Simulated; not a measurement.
# Li2MoFeO6, PBE +U: a self-consistent calculation at fixed positions

Program: an electronic-structure code (development build), plane waves with its own PAW datasets. The cell is a known structure type with other elements put in, at an estimated volume. It was generated, and needn't be a real material.

## Input

Lengths are in Å, energies in eV and positions fractional. Keys for the starting density, mixing and convergence are left out.

```yaml
crystal:
  lattice:
    - [0.0, 5.023786, 0.0]
    - [5.023786, 0.0, 0.0]
    - [2.511893, 2.511893, -3.564266]
  atoms:
    - { symbol: Li, position: [0.75, 0.25, 0.5] }
    - { symbol: Li, position: [0.25, 0.75, 0.5] }
    - { symbol: Mo, position: [0.5, 0.5, 0.0] }
    - { symbol: Fe, position: [0.0, 0.0, 0.0] }
    - { symbol: O, position: [0.235, 0.235, 0.53] }
    - { symbol: O, position: [0.765, 0.765, 0.47] }
    - { symbol: O, position: [0.248, 0.248, 0.0] }
    - { symbol: O, position: [0.248, 0.752, 0.0] }
    - { symbol: O, position: [0.752, 0.752, 0.0] }
    - { symbol: O, position: [0.752, 0.248, 0.0] }
kpoints:
  mp_grid: { grid: [5, 5, 5], shift: [0.0, 0.0, 0.0] }
magnetization:
  spin_polarized: true
scf:
  occupations: { method: fermi_dirac, width: 0.0261 }
hamiltonian:
  pseudopotentials: { kind: paw }
  xc: pbe
  hubbard:
    projectors: all-electron-ortho-atomic
    sites:
      - { species: Fe, l: d, u_eff: 5.78 }
      - { species: Mo, l: d, u_eff: 1.9 }
    double_counting: amf
basis:
  ecutwfc: 420
```

## Result

- Free energy: -13252.0344 eV per cell, -1325.2034 eV per atom (its zero depends on the PAW datasets)
- Energy extrapolated to zero smearing: -13252.0344 eV per cell
- Valence electrons: 72
- k-points at the start of the run: 63 (the crystal's symmetry wasn't imposed)
- Spin: collinear
- Total spin moment of the cell: about 0.0 μB

Electrons near each atom are the smooth valence density's integral over a sphere (radii in Å: Li 1.40, Mo 1.40, Fe 1.40, O 0.95). The spheres may overlap, only waves up to 11 Å⁻¹ are summed, and the values aren't ionic charges. The spin moments are the program's own, from other spheres that don't overlap.

| Atom | Electrons | Spin moment, μB |
|---|---|---|
| Li 1 | 2.56 | 0.00 |
| Li 2 | 2.56 | 0.00 |
| Mo 3 | 14.95 | 0.00 |
| Fe 4 | 19.37 | 0.00 |
| O 5 | 5.90 | 0.00 |
| O 6 | 5.90 | 0.00 |
| O 7 | 5.91 | 0.04 |
| O 8 | 5.91 | -0.04 |
| O 9 | 5.91 | 0.04 |
| O 10 | 5.91 | -0.04 |

Long-wave Fourier components of the smooth valence density, as its integral over the cell times exp(-iG·r), in electrons:

| h k l | d, Å | Re | Im |
|---|---|---|---|
| 0 1 0 | 4.106 | 4.44 | 0.00 |
| 0 1 1 | 4.106 | 4.44 | 0.00 |
| 1 0 0 | 4.106 | 4.44 | 0.00 |
| 1 0 1 | 4.106 | 4.44 | 0.00 |
| 0 0 1 | 3.564 | 27.0 | 0.00 |
| 1 1 1 | 3.552 | 26.7 | 0.00 |
| 1 -1 0 | 3.552 | 26.7 | 0.00 |
| 1 1 0 | 2.516 | 11.6 | 0.00 |
| 1 1 2 | 2.516 | 11.7 | 0.00 |
| 1 -1 1 | 2.516 | 11.7 | 0.00 |
| 1 -1 -1 | 2.516 | 11.7 | 0.00 |
| 0 2 1 | 2.512 | 11.5 | 0.00 |
| 2 0 1 | 2.512 | 11.5 | 0.00 |
| 0 1 2 | 2.148 | 2.28 | 0.00 |

This state isn't known to be the ground state.
